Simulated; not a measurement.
# Li4Sn2Cu2, r2SCAN: a self-consistent calculation at fixed positions

Program: an electronic-structure code (development build), plane waves with its own PAW datasets. The cell matches entry 1525056 of the Crystallography Open Database, at 1.035 times its volume per atom.

## Input

Lengths are in Å, energies in eV and positions fractional. Keys for the starting density, mixing and convergence are left out.

```yaml
crystal:
  lattice:
    - [3.17758675, 3.17758675, 6.3551735]
    - [6.3551735, 3.17758675, 3.17758675]
    - [3.17758675, 6.3551735, 3.17758675]
  atoms:
    - { symbol: Li, position: [0.25, 0.25, 0.25] }
    - { symbol: Li, position: [0.75, 0.75, 0.75] }
    - { symbol: Sn, position: [0.0, 0.0, 0.0] }
    - { symbol: Sn, position: [0.5, 0.5, 0.5] }
    - { symbol: Cu, position: [0.375, 0.375, 0.375] }
    - { symbol: Cu, position: [0.875, 0.875, 0.875] }
    - { symbol: Li, position: [0.125, 0.125, 0.125] }
    - { symbol: Li, position: [0.625, 0.625, 0.625] }
kpoints:
  mp_grid: { grid: [5, 5, 5], shift: [0.0, 0.0, 0.0] }
magnetization:
  spin_polarized: true
scf:
  occupations: { method: tetrahedron }
hamiltonian:
  pseudopotentials: { kind: paw }
  xc: r2scan
basis:
  ecutwfc: 500
```

## Result

- Free energy: -26162.9507 eV per cell, -3270.3688 eV per atom (its zero depends on the PAW datasets)
- Valence electrons: 78
- k-points at the start of the run: 19
- Spin: collinear, with every site's spin moment under 0.01 μB

Electrons near each atom are the smooth valence density's integral over a sphere (radii in Å: Li 1.40, Sn 1.40, Cu 1.40). The spheres may overlap, only waves up to 11 Å⁻¹ are summed, and the values aren't ionic charges.

| Atom | Electrons |
|---|---|
| Li 1 | 2.70 |
| Li 2 | 2.70 |
| Sn 3 | 12.35 |
| Sn 4 | 12.35 |
| Cu 5 | 18.49 |
| Cu 6 | 18.49 |
| Li 7 | 2.84 |
| Li 8 | 2.84 |

Long-wave Fourier components of the smooth valence density, as its integral over the cell times exp(-iG·r), in electrons:

| h k l | d, Å | Re | Im |
|---|---|---|---|
| 0 1 1 | 3.669 | 15.0 | 27.5 |
| 1 0 1 | 3.669 | 15.0 | 27.5 |
| 1 1 0 | 3.669 | 15.0 | 27.5 |
| 2 2 2 | 3.669 | 15.0 | -27.5 |
| 1 2 1 | 3.178 | -12.8 | 0.00 |
| 2 1 1 | 3.178 | -12.8 | 0.00 |
| 1 1 2 | 3.178 | -12.8 | 0.00 |
| 1 0 -1 | 2.247 | 43.0 | 0.00 |
| 0 1 -1 | 2.247 | 43.0 | 0.00 |
| 1 -1 0 | 2.247 | 43.0 | 0.00 |
| 2 3 3 | 2.247 | 43.0 | 0.00 |
| 3 2 3 | 2.247 | 43.0 | 0.00 |
| 3 3 2 | 2.247 | 43.0 | 0.00 |
| 3 1 2 | 1.916 | 6.86 | -19.0 |

This state isn't known to be the ground state.
